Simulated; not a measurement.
# SrRbS2, PBE: a self-consistent calculation at fixed positions

Program: an electronic-structure code (development build), plane waves with its own PAW datasets. The cell is a known structure type with other elements put in, then strained and with its atoms displaced. It was generated, and needn't be a real material.

## Input

Lengths are in Å, energies in eV and positions fractional. Keys for the starting density, mixing and convergence are left out.

```yaml
crystal:
  lattice:
    - [4.07184, -0.069009, 0.020803]
    - [-2.095683, 3.67298, -0.099745]
    - [-2.016704, 1.053241, 7.871553]
  atoms:
    - { symbol: Sr, position: [0.45979, 0.478589, 0.478938] }
    - { symbol: Rb, position: [0.968213, 0.976448, 0.98647] }
    - { symbol: S, position: [0.245662, 0.765089, 0.687824] }
    - { symbol: S, position: [0.744555, 0.238673, 0.323018] }
kpoints:
  mp_grid: { grid: [5, 5, 3], shift: [0.5, 0.5, 0.0] }
magnetization:
  spin_polarized: false
scf:
  occupations: { method: fermi_dirac }
  lower_state_search: "off"
hamiltonian:
  pseudopotentials: { kind: paw }
  xc: pbe
basis:
  ecutwfc: 420
```

## Result

- Free energy: -8619.9317 eV per cell, -2154.9829 eV per atom (its zero depends on the PAW datasets)
- Energy extrapolated to zero smearing: -8619.8523 eV per cell
- Valence electrons: 31
- k-points at the start of the run: 38
- Spin: not polarised

Electrons near each atom are the smooth valence density's integral over a sphere (radii in Å: Sr 1.40, Rb 1.40, S 1.32). The spheres may overlap, only waves up to 11 Å⁻¹ are summed, and the values aren't ionic charges.

| Atom | Electrons |
|---|---|
| Sr 1 | 8.26 |
| Rb 2 | 7.46 |
| S 3 | 5.21 |
| S 4 | 5.36 |

Long-wave Fourier components of the smooth valence density, as its integral over the cell times exp(-iG·r), in electrons:

| h k l | d, Å | Re | Im |
|---|---|---|---|
| 0 0 1 | 7.904 | -5.39 | -0.33 |
| 0 0 2 | 3.952 | 6.15 | 2.91 |
| 0 1 0 | 3.618 | 0.05 | -0.05 |
| 1 -1 -1 | 3.545 | 1.85 | 0.05 |
| 1 -1 0 | 3.478 | 3.70 | 0.61 |
| 1 0 0 | 3.457 | -0.44 | -0.35 |
| 0 1 1 | 3.428 | 3.78 | 2.84 |
| 1 0 -1 | 3.373 | 4.19 | 0.80 |
| 0 1 -1 | 3.168 | 14.6 | 0.44 |
| 1 -1 -2 | 3.036 | 12.8 | -0.70 |
| 1 0 1 | 2.994 | 13.2 | 2.86 |
| 1 -1 1 | 2.914 | 2.01 | -0.53 |
| 1 0 -2 | 2.839 | 3.08 | 0.51 |
| 0 1 2 | 2.819 | 2.91 | -0.75 |

This state isn't known to be the ground state.
